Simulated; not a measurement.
# Cr2O2S4Nd2, a composed functional: a self-consistent calculation at fixed positions

Program: an electronic-structure code (development build), plane waves with its own PAW datasets. The cell is disordered. It was generated, and needn't be a real material.

## Input

Lengths are in Å, energies in eV and positions fractional. Keys for the starting density, mixing and convergence are left out.

```yaml
crystal:
  lattice:
    - [5.960012, 0.241176, 0.853005]
    - [-0.331062, 5.81715, -1.247699]
    - [0.623459, -0.284861, 5.264213]
  atoms:
    - { symbol: Cr, position: [0.175772, 0.874579, 0.78444] }
    - { symbol: Cr, position: [0.711554, 0.698209, 0.057133] }
    - { symbol: O, position: [0.575709, 0.944945, 0.473034] }
    - { symbol: O, position: [0.597674, 0.651568, 0.505462] }
    - { symbol: S, position: [0.966786, 0.522038, 0.599178] }
    - { symbol: S, position: [0.122238, 0.808335, 0.242712] }
    - { symbol: Nd, position: [0.781039, 0.229789, 0.176953] }
    - { symbol: Nd, position: [0.341075, 0.37482, 0.773427] }
    - { symbol: S, position: [0.867623, 0.04811, 0.597822] }
    - { symbol: S, position: [0.255379, 0.177425, 0.231826] }
kpoints:
  mp_grid: { grid: [3, 3, 4], shift: [0.5, 0.5, 0.5] }
magnetization:
  spin_polarized: false
scf:
  occupations: { method: fermi_dirac, width: 0.142 }
  lower_state_search: "off"
hamiltonian:
  pseudopotentials: { kind: paw }
  xc: { exchange: { pbe: 0.76, rpw86: 0.24 }, correlation: pbe }
basis:
  ecutwfc: 420
```

## Result

- Free energy: -26210.3651 eV per cell, -2621.0365 eV per atom (its zero depends on the PAW datasets)
- Energy extrapolated to zero smearing: -26209.2246 eV per cell
- Valence electrons: 92
- k-points at the start of the run: 18
- Spin: not polarised

Electrons near each atom are the smooth valence density's integral over a sphere (radii in Å: Cr 1.40, O 0.95, S 1.32, Nd 1.40). The spheres may overlap, only waves up to 11 Å⁻¹ are summed, and the values aren't ionic charges.

| Atom | Electrons |
|---|---|
| Cr 1 | 13.05 |
| Cr 2 | 12.94 |
| O 3 | 5.48 |
| O 4 | 5.43 |
| S 5 | 5.32 |
| S 6 | 5.33 |
| Nd 7 | 11.56 |
| Nd 8 | 11.52 |
| S 9 | 5.36 |
| S 10 | 5.37 |

Long-wave Fourier components of the smooth valence density, as its integral over the cell times exp(-iG·r), in electrons:

| h k l | d, Å | Re | Im |
|---|---|---|---|
| 1 0 0 | 5.826 | 0.57 | 4.68 |
| 0 1 0 | 5.741 | 3.91 | 7.49 |
| 0 0 1 | 4.952 | 2.47 | 4.02 |
| 0 1 -1 | 4.362 | 1.84 | 3.77 |
| 1 0 1 | 4.352 | 23.1 | 3.14 |
| 1 1 0 | 4.139 | 2.63 | -3.95 |
| 1 -1 0 | 4.041 | 8.98 | -4.40 |
| 1 -1 1 | 3.893 | 12.1 | -2.63 |
| 1 0 -1 | 3.377 | -15.6 | 0.36 |
| 0 1 1 | 3.339 | -7.51 | -0.12 |
| 1 1 -1 | 3.194 | 8.37 | -6.40 |
| 1 1 1 | 3.158 | -4.63 | 2.97 |
| 2 0 0 | 2.913 | -18.4 | -9.77 |
| 0 2 0 | 2.871 | -10.2 | 4.25 |

This state isn't known to be the ground state.
